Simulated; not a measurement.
# Ag2Se2K2, r2SCAN0: a self-consistent calculation at fixed positions

Program: an electronic-structure code (development build), plane waves with its own PAW datasets. The cell is strained, with displaced atoms. It was generated, and needn't be a real material.

## Input

Lengths are in Å, energies in eV and positions fractional. Keys for the starting density, mixing and convergence are left out.

```yaml
crystal:
  lattice:
    - [4.495269, 0.005699, 0.013279]
    - [0.005699, 4.521997, -0.00343]
    - [0.022298, -0.00576, 7.600026]
  atoms:
    - { symbol: Ag, position: [0.953539, 0.013484, 0.998095] }
    - { symbol: Ag, position: [0.444365, 0.494685, 0.955014] }
    - { symbol: Se, position: [0.041617, 0.510592, 0.256309] }
    - { symbol: Se, position: [0.452034, 0.991138, 0.723557] }
    - { symbol: K, position: [0.974247, 0.478222, 0.69053] }
    - { symbol: K, position: [0.47705, 0.987178, 0.395477] }
kpoints:
  mp_grid: { grid: [2, 2, 1], shift: [0, 0, 0] }
magnetization:
  spin_polarized: false
scf:
  occupations: { method: fermi_dirac }
hamiltonian:
  pseudopotentials: { kind: paw }
  xc: r2scan0
basis:
  ecutwfc: 500
```

## Result

The hybrid ran on the mesh above. Its free energy and density were then corrected to a 4×4×3 mesh, by adding the change that an r2SCAN run showed between the two meshes.

- Free energy: -29249.5973 eV per cell, -4874.9329 eV per atom (its zero depends on the PAW datasets)
- Valence electrons: 88
- k-points at the start of the run: 4
- Spin: not polarised

Electrons near each atom are the smooth valence density's integral over a sphere (radii in Å: Ag 1.40, Se 1.40, K 1.40). The spheres may overlap, only waves up to 11 Å⁻¹ are summed, and the values aren't ionic charges.

| Atom | Electrons |
|---|---|
| Ag 1 | 17.87 |
| Ag 2 | 17.91 |
| Se 3 | 14.95 |
| Se 4 | 15.11 |
| K 5 | 7.92 |
| K 6 | 7.99 |

Long-wave Fourier components of the smooth valence density, as the integral over the cell of the density times exp(-iG·r), in electrons:

| h k l | d, Å | Re | Im |
|---|---|---|---|
| 0 0 1 | 7.600 | 22.4 | 7.42 |
| 0 1 0 | 4.522 | 0.02 | -0.58 |
| 1 0 0 | 4.495 | 0.39 | -8.21 |
| 0 1 -1 | 3.889 | -5.06 | -13.7 |
| 0 1 1 | 3.884 | -2.30 | 9.82 |
| 1 0 1 | 3.879 | 5.28 | -18.0 |
| 1 0 -1 | 3.859 | 4.58 | 18.9 |
| 0 0 2 | 3.800 | -0.52 | 6.83 |
| 1 1 0 | 3.192 | -6.46 | 4.60 |
| 1 -1 0 | 3.184 | -7.91 | 7.93 |
| 1 1 1 | 2.946 | 37.6 | 11.1 |
| 1 -1 1 | 2.942 | 34.4 | 11.1 |
| 1 1 -1 | 2.940 | 24.5 | 6.80 |
| 1 -1 -1 | 2.931 | 27.4 | 6.86 |

This state isn't known to be the ground state.
